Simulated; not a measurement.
# S6Tl4Ge2, r2SCAN: a self-consistent calculation at fixed positions

Program: an electronic-structure code (development build), plane waves with its own PAW datasets. The cell is a known structure type with other elements put in, at an estimated volume. It was generated, and needn't be a real material.

## Input

Lengths are in Å, energies in eV and positions fractional. Keys for the starting density, mixing and convergence are left out.

```yaml
crystal:
  lattice:
    - [0.0, 3.738069, 0.0]
    - [11.230283, -1.869034, 0.0]
    - [0.507019, 0.0, -7.178622]
  atoms:
    - { symbol: S, position: [0.087, 0.174, 0.9884] }
    - { symbol: S, position: [0.913, 0.826, 0.0116] }
    - { symbol: Tl, position: [0.5059, 0.0118, 0.7475] }
    - { symbol: Tl, position: [0.4941, 0.9882, 0.2525] }
    - { symbol: Tl, position: [0.3364, 0.6728, 0.7875] }
    - { symbol: Tl, position: [0.6636, 0.3272, 0.2125] }
    - { symbol: Ge, position: [0.1491, 0.2982, 0.7188] }
    - { symbol: Ge, position: [0.8509, 0.7018, 0.2812] }
    - { symbol: S, position: [0.0894, 0.1788, 0.472] }
    - { symbol: S, position: [0.9106, 0.8212, 0.528] }
    - { symbol: S, position: [0.7141, 0.4282, 0.712] }
    - { symbol: S, position: [0.2859, 0.5718, 0.288] }
kpoints:
  mp_grid: { grid: [5, 2, 3], shift: [0.5, 0.5, 0.0] }
magnetization:
  spin_polarized: false
scf:
  occupations: { method: gaussian, width: 0.0471 }
  lower_state_search: "off"
hamiltonian:
  pseudopotentials: { kind: paw }
  xc: r2scan
basis:
  ecutwfc: 500
```

## Result

- Free energy: -59880.3181 eV per cell, -4990.0265 eV per atom (its zero depends on the PAW datasets)
- Energy extrapolated to zero smearing: -59880.3181 eV per cell
- Valence electrons: 116
- k-points at the start of the run: 15
- Spin: not polarised

Electrons near each atom are the smooth valence density's integral over a sphere (radii in Å: S 1.32, Tl 1.40, Ge 1.40). The spheres may overlap, only waves up to 11 Å⁻¹ are summed, and the values aren't ionic charges.

| Atom | Electrons |
|---|---|
| S 1 | 5.28 |
| S 2 | 5.28 |
| Tl 3 | 11.18 |
| Tl 4 | 11.18 |
| Tl 5 | 11.16 |
| Tl 6 | 11.16 |
| Ge 7 | 12.99 |
| Ge 8 | 12.99 |
| S 9 | 5.27 |
| S 10 | 5.27 |
| S 11 | 5.25 |
| S 12 | 5.25 |

Long-wave Fourier components of the smooth valence density, as the integral over the cell of the density times exp(-iG·r), in electrons:

| h k l | d, Å | Re | Im |
|---|---|---|---|
| 0 1 0 | 11.202 | 4.95 | 0.00 |
| 0 0 1 | 7.179 | -2.35 | 0.00 |
| 0 1 1 | 6.247 | 10.6 | 0.00 |
| 0 1 -1 | 5.859 | -8.23 | 0.00 |
| 0 2 0 | 5.601 | -16.8 | 0.00 |
| 0 2 1 | 4.575 | -1.60 | 0.00 |
| 0 2 -1 | 4.272 | 1.58 | 0.00 |
| 0 3 0 | 3.734 | 34.3 | 0.00 |
| 1 0 0 | 3.687 | -2.47 | 0.00 |
| 1 -1 0 | 3.687 | -2.47 | 0.00 |
| 0 0 2 | 3.589 | -42.5 | 0.00 |
| 0 1 2 | 3.490 | -4.98 | 0.00 |
| 0 3 1 | 3.413 | -0.46 | 0.00 |
| 0 1 -2 | 3.350 | 18.9 | 0.00 |

This state isn't known to be the ground state.
